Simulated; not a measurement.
# Al2F6, a composed functional: a self-consistent calculation at fixed positions

Program: an electronic-structure code (development build), plane waves with its own PAW datasets. The cell matches entry 1000467 of the Crystallography Open Database, at 0.979 times its volume per atom.

## Input

Lengths are in Å, energies in eV and positions fractional. Keys for the starting density, mixing and convergence are left out.

```yaml
crystal:
  lattice:
    - [4.895379, 0.0, 0.0]
    - [-2.44769, 4.239525, 0.0]
    - [-2.44769, 1.413172, 4.119178]
  atoms:
    - { symbol: Al, position: [0.0, 0.0, 0.0] }
    - { symbol: Al, position: [0.5, 0.5, 0.5] }
    - { symbol: F, position: [0.6775, 0.75, 0.75] }
    - { symbol: F, position: [0.25, 0.1775, 0.75] }
    - { symbol: F, position: [0.8225, 0.3225, 0.75] }
    - { symbol: F, position: [0.3225, 0.25, 0.25] }
    - { symbol: F, position: [0.75, 0.8225, 0.25] }
    - { symbol: F, position: [0.1775, 0.6775, 0.25] }
kpoints:
  mp_grid: { grid: [5, 5, 5], shift: [0.0, 0.0, 0.0] }
magnetization:
  spin_polarized: false
scf:
  occupations: { method: fermi_dirac, width: 0.113 }
  lower_state_search: "off"
hamiltonian:
  pseudopotentials: { kind: paw }
  xc: { exchange: r2scan, correlation: pbe }
total_charge: -1
basis:
  ecutwfc: 500
```

## Result

- Free energy: -5941.7634 eV per cell, -742.7204 eV per atom (its zero depends on the PAW datasets)
- Energy extrapolated to zero smearing: -5941.7543 eV per cell
- Valence electrons: 49
- k-points at the start of the run: 19
- Spin: not polarised

Electrons near each atom are the smooth valence density's integral over a sphere (radii in Å: Al 1.40, F 0.96). The spheres may overlap, only waves up to 11 Å⁻¹ are summed, and the values aren't ionic charges.

| Atom | Electrons |
|---|---|
| Al 1 | 5.09 |
| Al 2 | 5.09 |
| F 3 | 6.91 |
| F 4 | 6.91 |
| F 5 | 6.91 |
| F 6 | 6.91 |
| F 7 | 6.91 |
| F 8 | 6.91 |

Long-wave Fourier components of the smooth valence density, as its integral over the cell times exp(-iG·r), in electrons:

| h k l | d, Å | Re | Im |
|---|---|---|---|
| 1 0 -1 | 3.496 | 10.6 | 0.00 |
| 0 1 1 | 3.496 | 10.6 | 0.00 |
| 1 -1 0 | 3.496 | 10.6 | 0.00 |
| 1 0 1 | 2.497 | -7.61 | 0.00 |
| 1 -1 -2 | 2.497 | -7.61 | 0.00 |
| 0 1 -1 | 2.497 | -7.61 | 0.00 |
| 1 1 0 | 2.448 | -11.3 | 0.00 |
| 1 -2 -1 | 2.448 | -11.3 | 0.00 |
| 2 -1 -1 | 2.448 | -11.3 | 0.00 |
| 1 1 1 | 2.104 | 14.2 | 0.00 |
| 1 1 -1 | 2.104 | -14.2 | 0.00 |
| 1 -2 0 | 2.104 | 14.2 | 0.00 |
| 1 -2 -2 | 2.104 | -14.2 | 0.00 |
| 2 -1 0 | 2.104 | -14.2 | 0.00 |

This state isn't known to be the ground state.
